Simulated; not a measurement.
# CaNiY2O5, r2SCAN: a self-consistent calculation at fixed positions

Program: an electronic-structure code (development build), plane waves with its own PAW datasets. The cell is a known structure type with other elements put in, at an estimated volume. It was generated, and needn't be a real material.

## Input

Lengths are in Å, energies in eV and positions fractional. Keys for the starting density, mixing and convergence are left out.

```yaml
crystal:
  lattice:
    - [0.0, 5.680251, 0.0]
    - [3.706804, 0.0, 0.0]
    - [1.853402, 2.840125, -5.576813]
  atoms:
    - { symbol: Ca, position: [0.0, 0.0, 0.0] }
    - { symbol: Ni, position: [0.5, 0.5, 0.0] }
    - { symbol: "Y", position: [0.7025, 0.2025, 0.595] }
    - { symbol: "Y", position: [0.2975, 0.7975, 0.405] }
    - { symbol: O, position: [0.111, 0.3512, 0.2976] }
    - { symbol: O, position: [0.5914, 0.3512, 0.2976] }
    - { symbol: O, position: [0.889, 0.6488, 0.7024] }
    - { symbol: O, position: [0.4086, 0.6488, 0.7024] }
    - { symbol: O, position: [0.5, 0.0, 0.0] }
kpoints:
  mp_grid: { grid: [4, 5, 3], shift: [0.0, 0.5, 0.0] }
magnetization:
  spin_polarized: false
scf:
  occupations: { method: fermi_dirac }
  lower_state_search: "off"
hamiltonian:
  pseudopotentials: { kind: paw }
  xc: r2scan
basis:
  ecutwfc: 500
```

## Result

- Free energy: -18241.9376 eV per cell, -2026.8820 eV per atom (its zero depends on the PAW datasets)
- Energy extrapolated to zero smearing: -18241.8651 eV per cell
- Valence electrons: 80
- k-points at the start of the run: 31
- Spin: not polarised

Electrons near each atom are the smooth valence density's integral over a sphere (radii in Å: Ca 1.40, Ni 1.38, Y 1.40, O 0.95). The spheres may overlap, only waves up to 11 Å⁻¹ are summed, and the values aren't ionic charges.

| Atom | Electrons |
|---|---|
| Ca 1 | 8.20 |
| Ni 2 | 18.26 |
| Y 3 | 9.08 |
| Y 4 | 9.08 |
| O 5 | 5.71 |
| O 6 | 5.71 |
| O 7 | 5.71 |
| O 8 | 5.71 |
| O 9 | 5.84 |

Long-wave Fourier components of the smooth valence density, as its integral over the cell times exp(-iG·r), in electrons:

| h k l | d, Å | Re | Im |
|---|---|---|---|
| 0 0 1 | 5.577 | 9.29 | 0.00 |
| 1 0 0 | 5.062 | -19.5 | 0.00 |
| 1 0 1 | 5.062 | -19.5 | 0.00 |
| 0 1 0 | 3.518 | -11.5 | 0.00 |
| 0 1 1 | 3.518 | -11.5 | 0.00 |
| 1 0 -1 | 3.111 | -3.00 | 0.00 |
| 1 0 2 | 3.111 | -3.00 | 0.00 |
| 1 1 1 | 3.104 | 4.80 | 0.00 |
| 1 -1 0 | 3.104 | 4.80 | 0.00 |
| 2 0 1 | 2.840 | 15.2 | 0.00 |
| 0 0 2 | 2.788 | 11.9 | 0.00 |
| 1 1 0 | 2.712 | 21.2 | 0.00 |
| 1 1 2 | 2.712 | 21.2 | 0.00 |
| 1 -1 1 | 2.712 | 21.2 | 0.00 |

This state isn't known to be the ground state.
